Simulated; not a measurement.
# ScC, PBE: a self-consistent calculation at fixed positions

Program: an electronic-structure code (development build), plane waves with its own PAW datasets. The system is an isolated atom, molecule or cluster in a periodic box.

## Input

Lengths are in Å, energies in eV and positions fractional. Keys for the starting density, mixing and convergence are left out.

```yaml
crystal:
  lattice:
    - [8.662285, 0.0, 0.0]
    - [0.0, 11.638691, 0.0]
    - [0.0, 0.0, 10.356567]
  atoms:
    - { symbol: Sc, position: [0.846677, 0.876965, 0.235862] }
    - { symbol: C, position: [0.740629, 0.050389, 0.164662] }
kpoints:
  mp_grid: { grid: [1, 1, 1], shift: [0.0, 0.0, 0.0] }
magnetization:
  spin_polarized: false
scf:
  occupations: { method: fermi_dirac }
  lower_state_search: "off"
hamiltonian:
  pseudopotentials: { kind: paw }
  xc: pbe
basis:
  ecutwfc: 420
```

## Result

- Free energy: -2377.5419 eV per cell, -1188.7709 eV per atom (its zero depends on the PAW datasets)
- Energy extrapolated to zero smearing: -2377.3918 eV per cell
- Valence electrons: 15
- k-points at the start of the run: 1
- Spin: not polarised

Electrons near each atom are the smooth valence density's integral over a sphere (radii in Å: Sc 1.40, C 1.06). The spheres may overlap, only waves up to 11 Å⁻¹ are summed, and the values aren't ionic charges.

| Atom | Electrons |
|---|---|
| Sc 1 | 9.34 |
| C 2 | 3.07 |

Long-wave Fourier components of the smooth valence density, as its integral over the cell times exp(-iG·r), in electrons:

| h k l | d, Å | Re | Im |
|---|---|---|---|
| 0 1 0 | 11.639 | 11.2 | 5.66 |
| 0 0 1 | 10.357 | 3.02 | -13.5 |
| 1 0 0 | 8.662 | 5.29 | 12.1 |
| 0 1 1 | 7.737 | 8.13 | -10.1 |
| 0 1 -1 | 7.737 | -2.96 | 9.98 |
| 1 1 0 | 6.949 | -0.58 | 13.0 |
| 1 -1 0 | 6.949 | 7.63 | 5.41 |
| 1 0 1 | 6.644 | 11.2 | -2.42 |
| 1 0 -1 | 6.644 | -10.5 | 7.70 |
| 0 2 0 | 5.819 | 3.25 | 6.63 |
| 1 1 1 | 5.770 | 12.2 | 3.27 |
| 1 1 -1 | 5.770 | -11.5 | 1.89 |
| 1 -1 1 | 5.770 | 4.74 | -5.50 |
| 1 -1 -1 | 5.770 | -4.50 | 9.43 |

This state isn't known to be the ground state.
